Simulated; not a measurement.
# F6CuSnP, a composed functional: a self-consistent calculation at fixed positions

Program: an electronic-structure code (development build), plane waves with its own PAW datasets. The cell is a crystal's, with a point defect. It was generated, and needn't be a real material.

## Input

Lengths are in Å, energies in eV and positions fractional. Keys for the starting density, mixing and convergence are left out.

```yaml
crystal:
  lattice:
    - [2.676161, 4.639666, 0.002383]
    - [-2.708354, 4.658254, 0.000181]
    - [-2.695646, 1.560273, 4.852538]
  atoms:
    - { symbol: F, position: [0.405097, 0.568663, 0.252132] }
    - { symbol: F, position: [0.038123, 0.1448, 0.260087] }
    - { symbol: F, position: [0.828526, 0.752272, 0.230461] }
    - { symbol: F, position: [0.57504, 0.447179, 0.749624] }
    - { symbol: F, position: [0.983211, 0.824703, 0.754143] }
    - { symbol: F, position: [0.194286, 0.221102, 0.772839] }
    - { symbol: Cu, position: [0.493326, 0.013108, 0.492978] }
    - { symbol: Sn, position: [0.006524, 0.99539, 0.003519] }
    - { symbol: P, position: [0.18707, 0.697105, 0.532188] }
kpoints:
  mp_grid: { grid: [4, 5, 4], shift: [0.0, 0.0, 0.5] }
magnetization:
  spin_polarized: false
scf:
  occupations: { method: fermi_dirac }
  lower_state_search: "off"
hamiltonian:
  pseudopotentials: { kind: paw }
  xc: { exchange: slater, correlation: vwn5 }
basis:
  ecutwfc: 420
```

## Result

- Free energy: -17919.3278 eV per cell, -1991.0364 eV per atom (its zero depends on the PAW datasets)
- Energy extrapolated to zero smearing: -17919.3075 eV per cell
- Valence electrons: 80
- k-points at the start of the run: 40
- Spin: not polarised

Electrons near each atom are the smooth valence density's integral over a sphere (radii in Å: F 0.96, Cu 1.40, Sn 1.40, P 1.39). The spheres may overlap, only waves up to 11 Å⁻¹ are summed, and the values aren't ionic charges.

| Atom | Electrons |
|---|---|
| F 1 | 6.69 |
| F 2 | 6.73 |
| F 3 | 6.68 |
| F 4 | 6.71 |
| F 5 | 6.73 |
| F 6 | 6.69 |
| Cu 7 | 17.99 |
| Sn 8 | 12.87 |
| P 9 | 5.14 |

Long-wave Fourier components of the smooth valence density, as its integral over the cell times exp(-iG·r), in electrons:

| h k l | d, Å | Re | Im |
|---|---|---|---|
| 0 0 1 | 4.853 | -7.76 | -0.52 |
| 0 1 1 | 4.449 | 0.96 | -1.95 |
| 1 1 0 | 4.428 | 2.00 | 2.53 |
| 1 0 0 | 4.427 | 1.54 | -5.52 |
| 0 1 0 | 3.934 | 21.3 | 2.65 |
| 1 1 1 | 3.919 | 18.8 | -1.34 |
| 1 0 -1 | 3.914 | 22.0 | 2.87 |
| 0 1 2 | 2.871 | 28.3 | 0.83 |
| 1 0 1 | 2.866 | 24.5 | 1.27 |
| 1 1 -1 | 2.865 | 22.6 | -1.65 |
| 1 2 1 | 2.694 | 7.40 | -3.32 |
| 1 -1 -1 | 2.692 | 11.3 | 0.42 |
| 2 1 0 | 2.678 | 8.41 | -0.95 |
| 0 1 -1 | 2.472 | -10.9 | 1.46 |

This state isn't known to be the ground state.
